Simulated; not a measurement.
# Ca2O4H4, a composed functional: a self-consistent calculation at fixed positions

Program: an electronic-structure code (development build), plane waves with its own PAW datasets. The cell is strained, with displaced atoms. It was generated, and needn't be a real material.

## Input

Lengths are in Å, energies in eV and positions fractional. Keys for the starting density, mixing and convergence are left out.

```yaml
crystal:
  lattice:
    - [1.798216, 3.170072, -4.934199]
    - [-3.532764, -0.042343, -0.003536]
    - [1.807878, 3.019605, 4.842358]
  atoms:
    - { symbol: Ca, position: [0.006695, 0.005044, 0.001032] }
    - { symbol: Ca, position: [0.496313, 0.997928, 0.49684] }
    - { symbol: O, position: [0.458221, 0.323245, 0.209096] }
    - { symbol: O, position: [0.95624, 0.32746, 0.708703] }
    - { symbol: O, position: [0.040968, 0.658538, 0.289587] }
    - { symbol: O, position: [0.534388, 0.66802, 0.794516] }
    - { symbol: H, position: [0.059625, 0.337449, 0.606587] }
    - { symbol: H, position: [0.560143, 0.338393, 0.105659] }
    - { symbol: H, position: [0.435988, 0.661221, 0.885101] }
    - { symbol: H, position: [0.944882, 0.66844, 0.391001] }
kpoints:
  mp_grid: { grid: [4, 6, 4], shift: [0.5, 0.5, 0.0] }
magnetization:
  spin_polarized: false
scf:
  occupations: { method: fermi_dirac }
  lower_state_search: "off"
hamiltonian:
  pseudopotentials: { kind: paw }
  xc: { exchange: { rpw86: 0.25, b88: 0.75 }, correlation: lyp }
basis:
  ecutwfc: 420
```

## Result

- Free energy: -6007.3903 eV per cell, -600.7390 eV per atom (its zero depends on the PAW datasets)
- Energy extrapolated to zero smearing: -6007.3903 eV per cell
- Valence electrons: 48
- k-points at the start of the run: 48
- Spin: not polarised

Electrons near each atom are the smooth valence density's integral over a sphere (radii in Å: Ca 1.40, O 0.95, H 0.66). The spheres may overlap, only waves up to 11 Å⁻¹ are summed, and the values aren't ionic charges.

| Atom | Electrons |
|---|---|
| Ca 1 | 8.57 |
| Ca 2 | 8.57 |
| O 3 | 5.82 |
| O 4 | 5.82 |
| O 5 | 5.86 |
| O 6 | 5.89 |
| H 7 | 0.96 |
| H 8 | 0.96 |
| H 9 | 1.18 |
| H 10 | 1.06 |

Long-wave Fourier components of the smooth valence density, as its integral over the cell times exp(-iG·r), in electrons:

| h k l | d, Å | Re | Im |
|---|---|---|---|
| 1 0 0 | 5.275 | -0.08 | -0.70 |
| 0 0 1 | 5.130 | 0.14 | -0.22 |
| 1 0 -1 | 4.886 | 12.3 | -0.19 |
| 0 1 -1 | 3.324 | 0.20 | -0.09 |
| 1 -1 0 | 3.319 | -0.49 | 0.10 |
| 1 -1 1 | 3.094 | 0.85 | 0.29 |
| 1 0 1 | 3.072 | 1.39 | -0.19 |
| 0 1 0 | 3.031 | 1.38 | -0.40 |
| 2 0 -1 | 2.916 | 0.59 | -0.64 |
| 1 0 -2 | 2.842 | -0.14 | 0.36 |
| 2 0 0 | 2.638 | 26.1 | 0.28 |
| 2 -1 0 | 2.630 | -3.69 | -0.06 |
| 0 1 -2 | 2.599 | 25.5 | 0.31 |
| 1 1 -1 | 2.596 | -3.93 | -1.06 |

This state isn't known to be the ground state.
